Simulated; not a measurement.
# Lu4Sb4Ag4, r2SCAN: a self-consistent calculation at fixed positions

Program: an electronic-structure code (development build), plane waves with its own PAW datasets. The cell is a known structure type with other elements put in, then strained and with its atoms displaced. It was generated, and needn't be a real material.

## Input

Lengths are in Å, energies in eV and positions fractional. Keys for the starting density, mixing and convergence are left out.

```yaml
crystal:
  lattice:
    - [7.813004, 0.039002, -0.08907]
    - [0.023347, 4.579847, -0.007335]
    - [-0.097272, -0.013382, 8.149623]
  atoms:
    - { symbol: Lu, position: [0.011707, 0.243389, 0.698927] }
    - { symbol: Lu, position: [0.480481, 0.745787, 0.196636] }
    - { symbol: Lu, position: [0.522251, 0.260132, 0.805676] }
    - { symbol: Lu, position: [0.982189, 0.753616, 0.310389] }
    - { symbol: Sb, position: [0.261777, 0.258615, 0.388134] }
    - { symbol: Sb, position: [0.236711, 0.755866, 0.892824] }
    - { symbol: Sb, position: [0.768027, 0.248562, 0.105766] }
    - { symbol: Sb, position: [0.744021, 0.752595, 0.613515] }
    - { symbol: Ag, position: [0.151056, 0.246533, 0.066225] }
    - { symbol: Ag, position: [0.358119, 0.753809, 0.573343] }
    - { symbol: Ag, position: [0.653804, 0.239153, 0.437736] }
    - { symbol: Ag, position: [0.855841, 0.752041, 0.928807] }
kpoints:
  mp_grid: { grid: [3, 4, 3], shift: [0.0, 0.5, 0.5] }
magnetization:
  spin_polarized: false
scf:
  occupations: { method: fermi_dirac }
  lower_state_search: "off"
hamiltonian:
  pseudopotentials: { kind: paw }
  xc: r2scan
basis:
  ecutwfc: 500
```

## Result

- Free energy: -115392.6998 eV per cell, -9616.0583 eV per atom (its zero depends on the PAW datasets)
- Energy extrapolated to zero smearing: -115392.5710 eV per cell
- Valence electrons: 236
- k-points at the start of the run: 18
- Spin: not polarised

Electrons near each atom are the smooth valence density's integral over a sphere (radii in Å: Lu 1.40, Sb 1.40, Ag 1.40). The spheres may overlap, only waves up to 11 Å⁻¹ are summed, and the values aren't ionic charges.

| Atom | Electrons |
|---|---|
| Lu 1 | 22.74 |
| Lu 2 | 22.72 |
| Lu 3 | 22.73 |
| Lu 4 | 22.73 |
| Sb 5 | 13.22 |
| Sb 6 | 13.23 |
| Sb 7 | 13.22 |
| Sb 8 | 13.26 |
| Ag 9 | 18.16 |
| Ag 10 | 18.13 |
| Ag 11 | 18.13 |
| Ag 12 | 18.17 |

Long-wave Fourier components of the smooth valence density, as its integral over the cell times exp(-iG·r), in electrons:

| h k l | d, Å | Re | Im |
|---|---|---|---|
| 0 0 1 | 8.148 | 0.28 | 2.20 |
| 1 0 0 | 7.811 | 1.41 | 1.61 |
| 1 0 -1 | 5.705 | 12.5 | -1.99 |
| 1 0 1 | 5.574 | 7.26 | -1.55 |
| 0 1 0 | 4.580 | 1.56 | 0.08 |
| 0 0 2 | 4.074 | -13.2 | 1.47 |
| 0 1 -1 | 3.998 | -22.6 | -1.23 |
| 0 1 1 | 3.987 | 20.4 | -1.06 |
| 1 1 0 | 3.968 | 4.07 | 0.33 |
| 1 -1 0 | 3.933 | 1.14 | 1.24 |
| 2 0 0 | 3.905 | 16.9 | 3.23 |
| 1 0 -2 | 3.647 | 0.23 | -2.58 |
| 1 1 -1 | 3.588 | -6.39 | -4.12 |
| 1 0 2 | 3.578 | 0.66 | 2.88 |

This state isn't known to be the ground state.
